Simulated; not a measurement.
# FeO, HSE06: a self-consistent calculation at fixed positions

Program: an electronic-structure code (development build), plane waves with its own PAW datasets. The cell is a known structure type with other elements put in, at an estimated volume. It was generated, and needn't be a real material.

## Input

Lengths are in Å, energies in eV and positions fractional. Keys for the starting density, mixing and convergence are left out.

```yaml
crystal:
  lattice:
    - [0.0, 1.969139, 1.969139]
    - [1.969139, 0.0, 1.969139]
    - [1.969139, 1.969139, 0.0]
  atoms:
    - { symbol: Fe, position: [0.0, 0.0, 0.0], spin: 4.0 }
    - { symbol: O, position: [0.5, 0.5, 0.5] }
kpoints:
  mp_grid: { grid: [8, 8, 8], shift: [0, 0, 0] }
magnetization:
  spin_polarized: true
scf:
  occupations: { method: fermi_dirac, width: 0.0472 }
hamiltonian:
  pseudopotentials: { kind: paw }
  xc: hse06
basis:
  ecutwfc: 420
```

## Result

- Free energy: -5045.5625 eV per cell, -2522.7812 eV per atom (its zero depends on the PAW datasets)
- Energy extrapolated to zero smearing: -5045.5625 eV per cell
- Valence electrons: 22
- k-points at the start of the run: 29
- Spin: collinear
- Total spin moment of the cell: about 4.0 μB

Electrons near each atom are the smooth valence density's integral over a sphere (radii in Å: Fe 1.40, O 0.95). The spheres may overlap, only waves up to 11 Å⁻¹ are summed, and the values aren't ionic charges. The spin moments are the program's own, from other spheres that don't overlap.

| Atom | Electrons | Spin moment, μB |
|---|---|---|
| Fe 1 | 16.71 | 3.40 |
| O 2 | 6.01 | 0.32 |

Long-wave Fourier components of the smooth valence density, as its integral over the cell times exp(-iG·r), in electrons:

| h k l | d, Å | Re | Im |
|---|---|---|---|
| 1 1 1 | 2.274 | 5.92 | 0.00 |
| 0 0 1 | 2.274 | 5.79 | 0.00 |
| 0 1 0 | 2.274 | 5.92 | 0.00 |
| 1 0 0 | 2.274 | 5.92 | 0.00 |
| 0 1 1 | 1.969 | 11.4 | 0.00 |
| 1 0 1 | 1.969 | 11.4 | 0.00 |
| 1 1 0 | 1.969 | 11.4 | 0.00 |
| 1 1 2 | 1.392 | 6.76 | 0.00 |
| 1 2 1 | 1.392 | 7.01 | 0.00 |
| 1 -1 0 | 1.392 | 7.01 | 0.00 |
| 2 1 1 | 1.392 | 7.01 | 0.00 |
| 0 1 -1 | 1.392 | 6.76 | 0.00 |
| 1 0 -1 | 1.392 | 6.76 | 0.00 |
| 0 2 1 | 1.187 | 3.10 | 0.00 |

This state isn't known to be the ground state. A hybrid can settle in a wrong state on a partly filled d or f shell, so these values are doubtful.
